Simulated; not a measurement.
# Te4Zn6K2, a composed functional: a self-consistent calculation at fixed positions

Program: an electronic-structure code (development build), plane waves with its own PAW datasets. The cell is a known structure type with other elements put in, at an estimated volume. It was generated, and needn't be a real material.

## Input

Lengths are in Å, energies in eV and positions fractional. Keys for the starting density, mixing and convergence are left out.

```yaml
crystal:
  lattice:
    - [0.0, 4.400011, 0.0]
    - [8.429598, -2.200006, 0.0]
    - [3.304456, 0.0, -8.23669]
  atoms:
    - { symbol: Te, position: [0.5213, 0.0426, 0.7577] }
    - { symbol: Te, position: [0.4787, 0.9574, 0.2423] }
    - { symbol: Zn, position: [0.5843, 0.1686, 0.3976] }
    - { symbol: Zn, position: [0.4157, 0.8314, 0.6024] }
    - { symbol: Te, position: [0.7983, 0.5966, 0.6939] }
    - { symbol: Te, position: [0.2017, 0.4034, 0.3061] }
    - { symbol: K, position: [0.1336, 0.2672, 0.9554] }
    - { symbol: K, position: [0.8664, 0.7328, 0.0446] }
    - { symbol: Zn, position: [0.9304, 0.8608, 0.4136] }
    - { symbol: Zn, position: [0.0696, 0.1392, 0.5864] }
    - { symbol: Zn, position: [0.6959, 0.3918, 0.5289] }
    - { symbol: Zn, position: [0.3041, 0.6082, 0.4711] }
kpoints:
  mp_grid: { grid: [4, 3, 3], shift: [0.5, 0.5, 0.0] }
magnetization:
  spin_polarized: false
scf:
  occupations: { method: fermi_dirac, width: 0.0223 }
  lower_state_search: "off"
hamiltonian:
  pseudopotentials: { kind: paw }
  xc: { exchange: r2scan, correlation: pbe }
basis:
  ecutwfc: 500
```

## Result

- Free energy: -51012.7298 eV per cell, -4251.0608 eV per atom (its zero depends on the PAW datasets)
- Energy extrapolated to zero smearing: -51012.7233 eV per cell
- Valence electrons: 154
- k-points at the start of the run: 18
- Spin: not polarised

Electrons near each atom are the smooth valence density's integral over a sphere (radii in Å: Te 1.40, Zn 1.40, K 1.40). The spheres may overlap, only waves up to 11 Å⁻¹ are summed, and the values aren't ionic charges.

| Atom | Electrons |
|---|---|
| Te 1 | 14.22 |
| Te 2 | 14.22 |
| Zn 3 | 11.33 |
| Zn 4 | 11.33 |
| Te 5 | 14.15 |
| Te 6 | 14.15 |
| K 7 | 7.83 |
| K 8 | 7.83 |
| Zn 9 | 11.31 |
| Zn 10 | 11.31 |
| Zn 11 | 11.27 |
| Zn 12 | 11.27 |

Long-wave Fourier components of the smooth valence density, as its integral over the cell times exp(-iG·r), in electrons:

| h k l | d, Å | Re | Im |
|---|---|---|---|
| 0 0 1 | 8.237 | -53.1 | 0.00 |
| 0 1 0 | 7.824 | 10.4 | 0.00 |
| 0 1 1 | 7.157 | 0.15 | 0.00 |
| 0 1 -1 | 4.843 | 6.92 | 0.00 |
| 0 1 2 | 4.378 | 0.38 | 0.00 |
| 1 0 0 | 4.236 | -13.8 | 0.00 |
| 1 -1 0 | 4.236 | -13.8 | 0.00 |
| 0 2 1 | 4.189 | 22.0 | 0.00 |
| 0 0 2 | 4.118 | 1.96 | 0.00 |
| 1 0 1 | 3.931 | -5.30 | 0.00 |
| 1 -1 -1 | 3.931 | -5.31 | 0.00 |
| 0 2 0 | 3.912 | 6.47 | 0.00 |
| 1 0 -1 | 3.621 | 22.0 | 0.00 |
| 1 -1 1 | 3.621 | 22.0 | 0.00 |

This state isn't known to be the ground state.
